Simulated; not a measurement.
# LaS2F2, r2SCAN: a self-consistent calculation at fixed positions

Program: an electronic-structure code (development build), plane waves with its own PAW datasets. The cell is a crystal's, with a point defect. It was generated, and needn't be a real material.

## Input

Lengths are in Å, energies in eV and positions fractional. Keys for the starting density, mixing and convergence are left out.

```yaml
crystal:
  lattice:
    - [4.226571, 0.009857, 0.003134]
    - [0.009857, 3.930726, 0.017433]
    - [0.005427, 0.030194, 7.165838]
  atoms:
    - { symbol: La, position: [0.76418, 0.73176, 0.781345] }
    - { symbol: S, position: [0.265802, 0.219465, 0.65467] }
    - { symbol: S, position: [0.752138, 0.742518, 0.337214] }
    - { symbol: F, position: [0.726569, 0.267237, 0.990893] }
    - { symbol: F, position: [0.24348, 0.759018, 0.99491] }
kpoints:
  mp_grid: { grid: [4, 5, 3], shift: [0.5, 0.5, 0.5] }
magnetization:
  spin_polarized: false
scf:
  occupations: { method: fermi_dirac, width: 0.0426 }
  lower_state_search: "off"
hamiltonian:
  pseudopotentials: { kind: paw }
  xc: r2scan
basis:
  ecutwfc: 500
```

## Result

- Free energy: -9697.8500 eV per cell, -1939.5700 eV per atom (its zero depends on the PAW datasets)
- Energy extrapolated to zero smearing: -9697.8288 eV per cell
- Valence electrons: 37
- k-points at the start of the run: 30
- Spin: not polarised

Electrons near each atom are the smooth valence density's integral over a sphere (radii in Å: La 1.40, S 1.32, F 0.96). The spheres may overlap, only waves up to 11 Å⁻¹ are summed, and the values aren't ionic charges.

| Atom | Electrons |
|---|---|
| La 1 | 8.05 |
| S 2 | 5.09 |
| S 3 | 4.68 |
| F 4 | 6.67 |
| F 5 | 6.63 |

Long-wave Fourier components of the smooth valence density, as its integral over the cell times exp(-iG·r), in electrons:

| h k l | d, Å | Re | Im |
|---|---|---|---|
| 0 0 1 | 7.166 | 9.77 | 9.05 |
| 1 0 0 | 4.226 | -0.46 | 5.89 |
| 0 1 0 | 3.931 | -0.43 | 5.61 |
| 1 0 1 | 3.643 | -0.12 | 1.15 |
| 1 0 -1 | 3.638 | -0.64 | 0.95 |
| 0 0 2 | 3.583 | 4.56 | 2.58 |
| 0 1 1 | 3.459 | -0.17 | 1.07 |
| 0 1 -1 | 3.434 | -1.18 | 0.97 |
| 1 1 0 | 2.885 | 2.41 | -0.27 |
| 1 -1 0 | 2.871 | -2.42 | -3.45 |
| 1 0 2 | 2.735 | -6.12 | -2.96 |
| 1 0 -2 | 2.731 | 4.65 | -3.50 |
| 1 1 1 | 2.683 | 12.0 | -2.44 |
| 1 -1 -1 | 2.670 | -12.7 | -4.07 |

This state isn't known to be the ground state.
